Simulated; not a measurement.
# Ir3Hf, a composed functional: a self-consistent calculation at fixed positions

Program: an electronic-structure code (development build), plane waves with its own PAW datasets. The cell is strained, with displaced atoms. It was generated, and needn't be a real material.

## Input

Lengths are in Å, energies in eV and positions fractional. Keys for the starting density, mixing and convergence are left out.

```yaml
crystal:
  lattice:
    - [3.893042, 0.067004, 0.017063]
    - [0.067004, 4.028048, -0.064178]
    - [0.017063, -0.064178, 4.006034]
  atoms:
    - { symbol: Ir, position: [0.990559, 0.506497, 0.522587] }
    - { symbol: Ir, position: [0.502898, 0.009154, 0.511955] }
    - { symbol: Ir, position: [0.505105, 0.513489, 0.024476] }
    - { symbol: Hf, position: [0.981628, 0.002342, 0.012491] }
kpoints:
  mp_grid: { grid: [5, 5, 5], shift: [0.5, 0.5, 0.5] }
magnetization:
  spin_polarized: false
scf:
  occupations: { method: fermi_dirac }
  lower_state_search: "off"
hamiltonian:
  pseudopotentials: { kind: paw }
  xc: { exchange: r2scan, correlation: pbe }
basis:
  ecutwfc: 500
```

## Result

- Free energy: -51574.1531 eV per cell, -12893.5383 eV per atom (its zero depends on the PAW datasets)
- Energy extrapolated to zero smearing: -51574.0998 eV per cell
- Valence electrons: 77
- k-points at the start of the run: 63
- Spin: not polarised

Electrons near each atom are the smooth valence density's integral over a sphere (radii in Å: Ir 1.40, Hf 1.40). The spheres may overlap, only waves up to 11 Å⁻¹ are summed, and the values aren't ionic charges.

| Atom | Electrons |
|---|---|
| Ir 1 | 16.12 |
| Ir 2 | 16.13 |
| Ir 3 | 16.13 |
| Hf 4 | 24.23 |

Long-wave Fourier components of the smooth valence density, as its integral over the cell times exp(-iG·r), in electrons:

| h k l | d, Å | Re | Im |
|---|---|---|---|
| 0 1 0 | 4.025 | 7.94 | 0.56 |
| 0 0 1 | 4.004 | 7.84 | -0.80 |
| 1 0 0 | 3.891 | 7.71 | 3.68 |
| 0 1 -1 | 2.885 | 7.28 | 1.23 |
| 1 1 0 | 2.846 | 7.20 | 1.14 |
| 1 0 1 | 2.804 | 7.44 | 2.26 |
| 0 1 1 | 2.794 | 7.40 | 0.20 |
| 1 0 -1 | 2.778 | 7.20 | 0.75 |
| 1 -1 0 | 2.751 | 7.16 | 1.35 |
| 1 1 -1 | 2.337 | 35.9 | 3.98 |
| 1 1 1 | 2.303 | 35.1 | -3.56 |
| 1 -1 1 | 2.299 | 35.4 | -0.55 |
| 1 -1 -1 | 2.238 | 33.5 | 6.65 |
| 0 2 0 | 2.012 | 29.3 | -2.46 |

This state isn't known to be the ground state.
